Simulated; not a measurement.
# Sc2Cl6, a composed functional: a self-consistent calculation at fixed positions

Program: an electronic-structure code (development build), plane waves with its own PAW datasets. The cell is a slab in vacuum. It was generated, and needn't be a real material.

## Input

Lengths are in Å, energies in eV and positions fractional. Keys for the starting density, mixing and convergence are left out.

```yaml
crystal:
  lattice:
    - [6.247148, 0.0, 0.0]
    - [-3.114747, 5.436215, 0.0]
    - [0.0, 0.0, 15.837485]
  atoms:
    - { symbol: Sc, position: [0.155996, 0.828699, 0.191201] }
    - { symbol: Sc, position: [0.484682, 0.492879, 0.176118] }
    - { symbol: Cl, position: [0.530177, 0.186917, 0.262124] }
    - { symbol: Cl, position: [0.797993, 0.793561, 0.277586] }
    - { symbol: Cl, position: [0.155366, 0.548381, 0.261464] }
    - { symbol: Cl, position: [0.195055, 0.171647, 0.094863] }
    - { symbol: Cl, position: [0.833386, 0.502852, 0.093428] }
    - { symbol: Cl, position: [0.519998, 0.852558, 0.09064] }
kpoints:
  mp_grid: { grid: [4, 4, 1], shift: [0.5, 0.5, 0.0] }
magnetization:
  spin_polarized: false
scf:
  occupations: { method: fermi_dirac, width: 0.1238 }
  lower_state_search: "off"
hamiltonian:
  pseudopotentials: { kind: paw }
  xc: { exchange: r2scan, correlation: pbe }
basis:
  ecutwfc: 500
```

## Result

- Free energy: -10801.2852 eV per cell, -1350.1607 eV per atom (its zero depends on the PAW datasets)
- Energy extrapolated to zero smearing: -10801.2852 eV per cell
- Valence electrons: 64
- k-points at the start of the run: 8
- Spin: not polarised

Electrons near each atom are the smooth valence density's integral over a sphere (radii in Å: Sc 1.40, Cl 1.28). The spheres may overlap, only waves up to 11 Å⁻¹ are summed, and the values aren't ionic charges.

| Atom | Electrons |
|---|---|
| Sc 1 | 9.77 |
| Sc 2 | 9.55 |
| Cl 3 | 6.29 |
| Cl 4 | 6.29 |
| Cl 5 | 6.44 |
| Cl 6 | 6.33 |
| Cl 7 | 6.27 |
| Cl 8 | 6.24 |

Long-wave Fourier components of the smooth valence density, as its integral over the cell times exp(-iG·r), in electrons:

| h k l | d, Å | Re | Im |
|---|---|---|---|
| 0 0 1 | 15.838 | 23.6 | -51.1 |
| 0 0 2 | 7.919 | -24.1 | -27.9 |
| 0 1 0 | 5.436 | -5.79 | 8.91 |
| 1 0 0 | 5.420 | -5.50 | -5.84 |
| 1 -1 0 | 5.413 | 2.71 | -9.53 |
| 0 0 3 | 5.279 | -14.1 | 4.61 |
| 0 1 1 | 5.142 | 6.15 | 6.97 |
| 0 1 -1 | 5.142 | -10.3 | -3.55 |
| 1 0 1 | 5.128 | -8.40 | 1.01 |
| 1 0 -1 | 5.128 | 2.46 | -7.61 |
| 1 -1 1 | 5.122 | -6.67 | -5.06 |
| 1 -1 -1 | 5.122 | 10.5 | -0.97 |
| 0 1 2 | 4.482 | 6.62 | -2.79 |
| 0 1 -2 | 4.482 | 0.81 | -10.0 |

This state isn't known to be the ground state.
